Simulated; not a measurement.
# Lu2Ge2Au2, r2SCAN: a self-consistent calculation at fixed positions

Program: an electronic-structure code (development build), plane waves with its own PAW datasets. The cell is a known structure type with other elements put in, at an estimated volume. It was generated, and needn't be a real material.

## Input

Lengths are in Å, energies in eV and positions fractional. Keys for the starting density, mixing and convergence are left out.

```yaml
crystal:
  lattice:
    - [2.17195, 3.761927, 0.0]
    - [-2.17195, 3.761927, 0.0]
    - [0.0, 0.0, 7.279875]
  atoms:
    - { symbol: Lu, position: [0.0, 0.0, 0.0] }
    - { symbol: Lu, position: [0.0, 0.0, 0.5] }
    - { symbol: Ge, position: [0.3333, 0.3334, 0.295] }
    - { symbol: Ge, position: [0.3334, 0.3333, 0.705] }
    - { symbol: Au, position: [0.6667, 0.6666, 0.222] }
    - { symbol: Au, position: [0.6666, 0.6667, 0.778] }
kpoints:
  mp_grid: { grid: [5, 5, 3], shift: [0.0, 0.0, 0.5] }
magnetization:
  spin_polarized: false
scf:
  occupations: { method: fermi_dirac }
  lower_state_search: "off"
hamiltonian:
  pseudopotentials: { kind: paw }
  xc: r2scan
basis:
  ecutwfc: 500
```

## Result

- Free energy: -64425.0512 eV per cell, -10737.5085 eV per atom (its zero depends on the PAW datasets)
- Energy extrapolated to zero smearing: -64425.0312 eV per cell
- Valence electrons: 116
- k-points at the start of the run: 24
- Spin: not polarised

Electrons near each atom are the smooth valence density's integral over a sphere (radii in Å: Lu 1.40, Ge 1.40, Au 1.40). The spheres may overlap, only waves up to 11 Å⁻¹ are summed, and the values aren't ionic charges.

| Atom | Electrons |
|---|---|
| Lu 1 | 22.80 |
| Lu 2 | 22.85 |
| Ge 3 | 13.19 |
| Ge 4 | 13.19 |
| Au 5 | 18.10 |
| Au 6 | 18.10 |

Long-wave Fourier components of the smooth valence density, as the integral over the cell of the density times exp(-iG·r), in electrons:

| h k l | d, Å | Re | Im |
|---|---|---|---|
| 0 0 1 | 7.280 | -1.16 | 0.00 |
| 0 1 0 | 3.762 | 13.7 | 5.22 |
| 1 0 0 | 3.762 | 13.7 | 5.22 |
| 1 1 0 | 3.762 | 13.7 | -5.22 |
| 0 0 2 | 3.640 | -5.55 | 0.00 |
| 0 1 1 | 3.342 | 0.62 | 8.92 |
| 0 1 -1 | 3.342 | 0.62 | 8.90 |
| 1 0 1 | 3.342 | 0.62 | 8.90 |
| 1 0 -1 | 3.342 | 0.62 | 8.92 |
| 1 1 1 | 3.342 | 0.62 | -8.91 |
| 1 1 -1 | 3.342 | 0.62 | -8.91 |
| 0 1 2 | 2.616 | 48.5 | -3.55 |
| 0 1 -2 | 2.616 | 48.5 | -3.54 |
| 1 0 2 | 2.616 | 48.5 | -3.54 |

This state isn't known to be the ground state.
